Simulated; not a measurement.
# TmNiSb, a composed functional: a self-consistent calculation at fixed positions

Program: an electronic-structure code (development build), plane waves with its own PAW datasets. The cell is a known structure type with other elements put in, at an estimated volume. It was generated, and needn't be a real material.

## Input

Lengths are in Å, energies in eV and positions fractional. Keys for the starting density, mixing and convergence are left out.

```yaml
crystal:
  lattice:
    - [0.0, 3.08849359, 3.08849359]
    - [3.08849359, 0.0, 3.08849359]
    - [3.08849359, 3.08849359, 0.0]
  atoms:
    - { symbol: Tm, position: [0.5, 0.5, 0.5], spin: 2.0 }
    - { symbol: Ni, position: [0.25, 0.25, 0.25], spin: 2.0 }
    - { symbol: Sb, position: [0.0, 0.0, 0.0] }
kpoints:
  mp_grid: { grid: [5, 5, 5], shift: [0, 0, 0] }
magnetization:
  spin_polarized: true
scf:
  occupations: { method: gaussian, width: 0.016 }
hamiltonian:
  pseudopotentials: { kind: paw }
  xc:
    exchange: pbe
    correlation: pbe
    exx: { coeff: 0.496, omega: 0.177 }
basis:
  ecutwfc: 420
```

## Result

- Free energy: -25243.4611 eV per cell, -8414.4870 eV per atom (its zero depends on the PAW datasets)
- Energy extrapolated to zero smearing: -25243.4611 eV per cell
- Valence electrons: 56
- k-points at the start of the run: 10
- Spin: collinear
- Total spin moment of the cell: about 2.0 μB

Electrons near each atom are the smooth valence density's integral over a sphere (radii in Å: Tm 1.40, Ni 1.38, Sb 1.40). The spheres may overlap, only waves up to 11 Å⁻¹ are summed, and the values aren't ionic charges. The spin moments are the program's own, from other spheres that don't overlap.

| Atom | Electrons | Spin moment, μB |
|---|---|---|
| Tm 1 | 20.79 | 2.02 |
| Ni 2 | 18.06 | -0.04 |
| Sb 3 | 13.35 | -0.01 |

Long-wave Fourier components of the smooth valence density, as its integral over the cell times exp(-iG·r), in electrons:

| h k l | d, Å | Re | Im |
|---|---|---|---|
| 0 0 1 | 3.566 | -6.88 | -14.9 |
| 0 1 0 | 3.566 | -6.88 | -14.9 |
| 1 0 0 | 3.566 | -6.88 | -14.9 |
| 1 1 1 | 3.566 | -6.88 | 14.9 |
| 0 1 1 | 3.088 | 11.0 | 0.00 |
| 1 0 1 | 3.088 | 11.0 | 0.00 |
| 1 1 0 | 3.088 | 11.0 | 0.00 |
| 1 2 1 | 2.184 | 30.2 | 0.00 |
| 2 1 1 | 2.184 | 30.1 | 0.00 |
| 0 1 -1 | 2.184 | 30.2 | 0.00 |
| 1 0 -1 | 2.184 | 30.2 | 0.00 |
| 1 1 2 | 2.184 | 30.2 | 0.00 |
| 1 -1 0 | 2.184 | 30.2 | 0.00 |
| 1 1 -1 | 1.862 | -5.34 | -9.86 |

This state isn't known to be the ground state. An open f shell has many self-consistent states, and a run often ends in a higher one.
